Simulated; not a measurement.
# NdSe, PBE: a self-consistent calculation at fixed positions

Program: an electronic-structure code (development build), plane waves with its own PAW datasets. The cell is a known structure type with other elements put in, then strained and with its atoms displaced. It was generated, and needn't be a real material.

## Input

Lengths are in Å, energies in eV and positions fractional. Keys for the starting density, mixing and convergence are left out.

```yaml
crystal:
  lattice:
    - [-0.061981, 2.978062, 2.893982]
    - [2.882572, -0.029178, 2.861179]
    - [2.864549, 2.927236, -0.011155]
  atoms:
    - { symbol: Nd, position: [0.038664, 0.055474, 0.931851] }
    - { symbol: Se, position: [0.481596, 0.463323, 0.503851] }
kpoints:
  mp_grid: { grid: [5, 5, 5], shift: [0.0, 0.5, 0.0] }
magnetization:
  spin_polarized: false
scf:
  occupations: { method: fermi_dirac }
  lower_state_search: "off"
hamiltonian:
  pseudopotentials: { kind: paw }
  xc: pbe
basis:
  ecutwfc: 420
```

## Result

- Free energy: -12801.5430 eV per cell, -6400.7715 eV per atom (its zero depends on the PAW datasets)
- Energy extrapolated to zero smearing: -12801.2626 eV per cell
- Valence electrons: 30
- k-points at the start of the run: 63
- Spin: not polarised

Electrons near each atom are the smooth valence density's integral over a sphere (radii in Å: Nd 1.40, Se 1.40). The spheres may overlap, only waves up to 11 Å⁻¹ are summed, and the values aren't ionic charges.

| Atom | Electrons |
|---|---|
| Nd 1 | 11.71 |
| Se 2 | 15.33 |

Long-wave Fourier components of the smooth valence density, as the integral over the cell of the density times exp(-iG·r), in electrons:

| h k l | d, Å | Re | Im |
|---|---|---|---|
| 1 0 0 | 3.425 | -4.33 | -3.23 |
| 0 1 0 | 3.373 | -4.34 | -5.29 |
| 0 0 1 | 3.348 | -4.89 | 3.42 |
| 1 1 1 | 3.329 | -3.72 | -4.93 |
| 1 0 1 | 2.966 | 17.2 | 2.19 |
| 0 1 1 | 2.904 | 16.7 | 2.69 |
| 1 1 0 | 2.883 | 15.1 | 0.15 |
| 1 -1 0 | 2.104 | 11.7 | -0.56 |
| 2 1 1 | 2.075 | 10.5 | 2.06 |
| 1 0 -1 | 2.061 | 10.6 | -0.98 |
| 0 1 -1 | 2.060 | 10.2 | -0.35 |
| 1 1 2 | 2.047 | 10.9 | 3.23 |
| 1 2 1 | 2.030 | 9.56 | 2.54 |
| 2 0 1 | 1.800 | -4.43 | -1.60 |

This state isn't known to be the ground state. Spin polarisation was switched off, and a magnetic state may lie much lower.
